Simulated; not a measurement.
# Mn2Hf2Sr2, a composed functional +U: a self-consistent calculation at fixed positions

Program: an electronic-structure code (development build), plane waves with its own PAW datasets. The cell is a known structure type with other elements put in, at an estimated volume. It was generated, and needn't be a real material.

## Input

Lengths are in Å, energies in eV and positions fractional. Keys for the starting density, mixing and convergence are left out.

```yaml
crystal:
  lattice:
    - [4.50469, 0.0, 0.0]
    - [0.0, 4.50469, 0.0]
    - [0.0, 0.0, 7.486705]
  atoms:
    - { symbol: Mn, position: [0.0, 0.0, 0.0] }
    - { symbol: Mn, position: [0.5, 0.5, 0.0] }
    - { symbol: Hf, position: [0.0, 0.5, 0.667] }
    - { symbol: Hf, position: [0.5, 0.0, 0.333] }
    - { symbol: Sr, position: [0.0, 0.5, 0.206] }
    - { symbol: Sr, position: [0.5, 0.0, 0.794] }
kpoints:
  mp_grid: { grid: [4, 4, 3], shift: [0.0, 0.0, 0.5] }
magnetization:
  spin_polarized: false
scf:
  occupations: { method: fermi_dirac }
  lower_state_search: "off"
hamiltonian:
  pseudopotentials: { kind: paw }
  xc:
    exchange: { pbe: { weight: 1.0, kappa: 0.918, mu: 0.1851 } }
    correlation: lda
  hubbard:
    projectors: all-electron-ortho-atomic
    sites: [{ species: Mn, l: d, u_eff: 1.86 }]
basis:
  ecutwfc: 420
```

## Result

- Free energy: -46469.0021 eV per cell, -7744.8337 eV per atom (its zero depends on the PAW datasets)
- Energy extrapolated to zero smearing: -46468.8155 eV per cell
- Valence electrons: 102
- k-points at the start of the run: 12
- Spin: not polarised

Electrons near each atom are the smooth valence density's integral over a sphere (radii in Å: Mn 1.40, Hf 1.40, Sr 1.40). The spheres may overlap, only waves up to 11 Å⁻¹ are summed, and the values aren't ionic charges.

| Atom | Electrons |
|---|---|
| Mn 1 | 14.36 |
| Mn 2 | 14.36 |
| Hf 3 | 23.67 |
| Hf 4 | 23.67 |
| Sr 5 | 8.38 |
| Sr 6 | 8.38 |

Eigenvalues of the Hubbard occupation matrices (for one spin):

- Mn 1 3d: 0.47 0.55 0.67 0.74 0.74
- Mn 2 3d: 0.47 0.55 0.67 0.74 0.74

Long-wave Fourier components of the smooth valence density, as its integral over the cell times exp(-iG·r), in electrons:

| h k l | d, Å | Re | Im |
|---|---|---|---|
| 0 0 1 | 7.487 | 8.97 | 0.00 |
| 0 1 1 | 3.860 | 0.00 | -23.0 |
| 0 1 -1 | 3.860 | 0.00 | 23.0 |
| 1 0 1 | 3.860 | 0.00 | 23.0 |
| 1 0 -1 | 3.860 | 0.00 | -23.0 |
| 0 0 2 | 3.743 | -6.27 | 0.00 |
| 1 1 0 | 3.185 | -24.0 | 0.00 |
| 1 -1 0 | 3.185 | -24.0 | 0.00 |
| 1 1 1 | 2.931 | 35.0 | 0.00 |
| 1 1 -1 | 2.931 | 35.0 | 0.00 |
| 1 -1 1 | 2.931 | 35.0 | 0.00 |
| 1 -1 -1 | 2.931 | 35.0 | 0.00 |
| 0 1 2 | 2.879 | 0.00 | 33.6 |
| 0 1 -2 | 2.879 | 0.00 | -33.6 |

This state isn't known to be the ground state.
